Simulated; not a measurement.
# Ru2Si2Ho, PBE: a self-consistent calculation at fixed positions

Program: an electronic-structure code (development build), plane waves with its own PAW datasets. The cell matches entry 1538184 of the Crystallography Open Database, at 1.020 times its volume per atom.

## Input

Lengths are in Å, energies in eV and positions fractional. Keys for the starting density, mixing and convergence are left out.

```yaml
crystal:
  lattice:
    - [-2.08778961, 2.08778961, 4.7893034]
    - [2.08778961, -2.08778961, 4.7893034]
    - [2.08778961, 2.08778961, -4.7893034]
  atoms:
    - { symbol: Ru, position: [0.75, 0.25, 0.5] }
    - { symbol: Ru, position: [0.25, 0.75, 0.5] }
    - { symbol: Si, position: [0.369, 0.369, 0.0] }
    - { symbol: Si, position: [0.631, 0.631, 0.0] }
    - { symbol: Ho, position: [0.0, 0.0, 0.0] }
kpoints:
  mp_grid: { grid: [5, 5, 6], shift: [0.5, 0.5, 0.5] }
magnetization:
  spin_polarized: true
scf:
  occupations: { method: fermi_dirac }
hamiltonian:
  pseudopotentials: { kind: paw }
  xc: pbe
basis:
  ecutwfc: 420
```

## Result

- Free energy: -24352.5674 eV per cell, -4870.5135 eV per atom (its zero depends on the PAW datasets)
- Energy extrapolated to zero smearing: -24352.4878 eV per cell
- Valence electrons: 61
- k-points at the start of the run: 75 (the crystal's symmetry wasn't imposed)
- Spin: collinear
- Total spin moment of the cell: about 3.7 μB

Electrons near each atom are the smooth valence density's integral over a sphere (radii in Å: Ru 1.40, Si 1.40, Ho 1.40). The spheres may overlap, only waves up to 11 Å⁻¹ are summed, and the values aren't ionic charges. The spin moments are the program's own, from other spheres that don't overlap.

| Atom | Electrons | Spin moment, μB |
|---|---|---|
| Ru 1 | 15.47 | 0.01 |
| Ru 2 | 15.47 | 0.01 |
| Si 3 | 3.97 | 0.00 |
| Si 4 | 3.97 | 0.00 |
| Ho 5 | 18.84 | 3.66 |

Long-wave Fourier components of the smooth valence density, as its integral over the cell times exp(-iG·r), in electrons:

| h k l | d, Å | Re | Im |
|---|---|---|---|
| 1 1 -1 | 4.789 | -9.33 | 0.00 |
| 0 1 0 | 3.828 | 13.1 | 0.00 |
| 0 1 -1 | 3.828 | 13.1 | 0.00 |
| 1 0 0 | 3.828 | 13.1 | 0.00 |
| 1 0 -1 | 3.828 | 13.1 | 0.00 |
| 0 0 1 | 2.953 | -3.67 | 0.00 |
| 1 -1 0 | 2.953 | -3.67 | 0.00 |
| 1 2 -2 | 2.536 | 12.8 | 0.00 |
| 1 2 -1 | 2.536 | 12.8 | 0.00 |
| 2 1 -2 | 2.536 | 12.8 | 0.00 |
| 2 1 -1 | 2.536 | 12.8 | 0.00 |
| 0 2 -1 | 2.513 | 27.7 | 0.00 |
| 1 1 0 | 2.513 | 27.7 | 0.00 |
| 1 1 -2 | 2.513 | 27.7 | 0.00 |

This state isn't known to be the ground state. An open f shell has many self-consistent states, and a run often ends in a higher one.
